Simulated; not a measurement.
# O10La3Re2, a composed functional: a self-consistent calculation at fixed positions

Program: an electronic-structure code (development build), plane waves with its own PAW datasets. The cell is disordered. It was generated, and needn't be a real material.

## Input

Lengths are in Å, energies in eV and positions fractional. Keys for the starting density, mixing and convergence are left out.

```yaml
crystal:
  lattice:
    - [5.807978, 0.730785, 0.454036]
    - [-0.430078, 6.83852, 0.201769]
    - [-0.495303, -0.091327, 5.472069]
  atoms:
    - { symbol: O, position: [0.729218, 0.811704, 0.440899] }
    - { symbol: O, position: [0.158477, 0.811843, 0.71904] }
    - { symbol: O, position: [0.434627, 0.688007, 0.619012] }
    - { symbol: O, position: [0.384638, 0.946069, 0.158874] }
    - { symbol: La, position: [0.19974, 0.317256, 0.756832] }
    - { symbol: La, position: [0.651444, 0.411705, 0.377306] }
    - { symbol: O, position: [0.973188, 0.646929, 0.830997] }
    - { symbol: O, position: [0.960822, 0.00922, 0.695381] }
    - { symbol: O, position: [0.017715, 0.209009, 0.226727] }
    - { symbol: O, position: [0.393245, 0.980185, 0.622052] }
    - { symbol: La, position: [0.125592, 0.66705, 0.278839] }
    - { symbol: Re, position: [0.710802, 0.214695, 0.886993] }
    - { symbol: Re, position: [0.648987, 0.821593, 0.900706] }
    - { symbol: O, position: [0.017993, 0.998624, 0.057634] }
    - { symbol: O, position: [0.312015, 0.217529, 0.210165] }
kpoints:
  mp_grid: { grid: [3, 3, 4], shift: [0.5, 0.5, 0.5] }
magnetization:
  spin_polarized: false
scf:
  occupations: { method: fermi_dirac }
  lower_state_search: "off"
hamiltonian:
  pseudopotentials: { kind: paw }
  xc: { exchange: r2scan, correlation: pbesol }
basis:
  ecutwfc: 500
```

## Result

- Free energy: -46283.3099 eV per cell, -3085.5540 eV per atom (its zero depends on the PAW datasets)
- Energy extrapolated to zero smearing: -46283.1258 eV per cell
- Valence electrons: 123
- k-points at the start of the run: 18
- Spin: not polarised

Electrons near each atom are the smooth valence density's integral over a sphere (radii in Å: O 0.95, La 1.40, Re 1.40). The spheres may overlap, only waves up to 11 Å⁻¹ are summed, and the values aren't ionic charges.

| Atom | Electrons |
|---|---|
| O 1 | 5.41 |
| O 2 | 5.39 |
| O 3 | 5.54 |
| O 4 | 5.42 |
| La 5 | 8.19 |
| La 6 | 8.24 |
| O 7 | 5.59 |
| O 8 | 5.48 |
| O 9 | 5.46 |
| O 10 | 5.41 |
| La 11 | 8.12 |
| Re 12 | 13.39 |
| Re 13 | 13.01 |
| O 14 | 5.43 |
| O 15 | 5.46 |

Long-wave Fourier components of the smooth valence density, as the integral over the cell of the density times exp(-iG·r), in electrons:

| h k l | d, Å | Re | Im |
|---|---|---|---|
| 0 1 0 | 6.840 | 17.2 | 5.52 |
| 1 0 0 | 5.859 | 1.18 | 3.07 |
| 0 0 1 | 5.494 | 9.34 | 13.5 |
| 1 1 0 | 4.599 | 0.05 | -2.40 |
| 0 1 1 | 4.324 | 2.11 | -1.82 |
| 1 -1 0 | 4.314 | -0.83 | 2.58 |
| 0 1 -1 | 4.243 | 17.8 | -12.9 |
| 1 0 -1 | 4.039 | 12.0 | 8.37 |
| 1 0 1 | 3.977 | -2.18 | 6.80 |
| 1 1 1 | 3.528 | -8.51 | 6.49 |
| 1 1 -1 | 3.525 | 3.14 | 1.62 |
| 1 -1 -1 | 3.432 | 4.16 | 6.63 |
| 0 2 0 | 3.420 | -19.8 | 5.20 |
| 1 -1 1 | 3.355 | -9.36 | -1.02 |

This state isn't known to be the ground state.
